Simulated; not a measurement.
# Cu2S2, HSE06: a self-consistent calculation at fixed positions

Program: an electronic-structure code (development build), plane waves with its own PAW datasets. The cell is a known structure type with other elements put in, at an estimated volume. It was generated, and needn't be a real material.

## Input

Lengths are in Å, energies in eV and positions fractional. Keys for the starting density, mixing and convergence are left out.

```yaml
crystal:
  lattice:
    - [2.72180938, 2.02458968, 0.0]
    - [2.72180938, -2.02458968, 0.0]
    - [0.89022556, 0.0, -5.88766048]
  atoms:
    - { symbol: Cu, position: [0.5, 0.0, 0.0], spin: 1.0 }
    - { symbol: Cu, position: [0.0, 0.5, 0.5], spin: 1.0 }
    - { symbol: S, position: [0.4523, 0.5477, 0.75], spin: 0.0 }
    - { symbol: S, position: [0.5477, 0.4523, 0.25], spin: 0.0 }
kpoints:
  mp_grid: { grid: [3, 3, 2], shift: [0, 0, 0] }
magnetization:
  spin_polarized: true
scf:
  occupations: { method: fermi_dirac }
hamiltonian:
  pseudopotentials: { kind: paw }
  xc: hse06
basis:
  ecutwfc: 420
```

## Result

The hybrid ran on the mesh above. Its free energy and density were then corrected to a 6×6×3 mesh, by adding the change that a PBE run showed between the two meshes.

- Free energy: -15053.8376 eV per cell, -3763.4594 eV per atom (its zero depends on the PAW datasets)
- Valence electrons: 50
- k-points at the start of the run: 8
- Spin: collinear
- Total spin moment of the cell: about -0.1 μB

Electrons near each atom are the smooth valence density's integral over a sphere (radii in Å: Cu 1.40, S 1.32). The spheres may overlap, only waves up to 11 Å⁻¹ are summed, and the values aren't ionic charges. The spin moments are the program's own, from other spheres that don't overlap.

| Atom | Electrons | Spin moment, μB |
|---|---|---|
| Cu 1 | 18.88 | -0.02 |
| Cu 2 | 18.88 | -0.02 |
| S 3 | 5.45 | -0.02 |
| S 4 | 5.45 | -0.02 |

Long-wave Fourier components of the smooth valence density, as its integral over the cell times exp(-iG·r), in electrons:

| h k l | d, Å | Re | Im |
|---|---|---|---|
| 0 1 0 | 3.236 | -5.62 | 0.00 |
| 1 0 0 | 3.236 | -5.62 | 0.00 |
| 0 1 1 | 2.950 | 27.5 | 0.00 |
| 1 0 1 | 2.950 | -27.5 | 0.00 |
| 0 0 2 | 2.944 | 23.7 | 0.00 |
| 0 1 -1 | 2.734 | 29.2 | 0.00 |
| 1 0 -1 | 2.734 | -29.2 | 0.00 |
| 1 1 0 | 2.691 | -23.4 | 0.00 |
| 0 1 2 | 2.282 | 2.58 | 0.00 |
| 1 0 2 | 2.282 | 2.58 | 0.00 |
| 1 1 2 | 2.153 | -26.4 | 0.00 |
| 0 1 -2 | 2.086 | 1.73 | 0.00 |
| 1 0 -2 | 2.086 | 1.73 | 0.00 |
| 1 -1 0 | 2.025 | -21.8 | 0.00 |

This state isn't known to be the ground state.
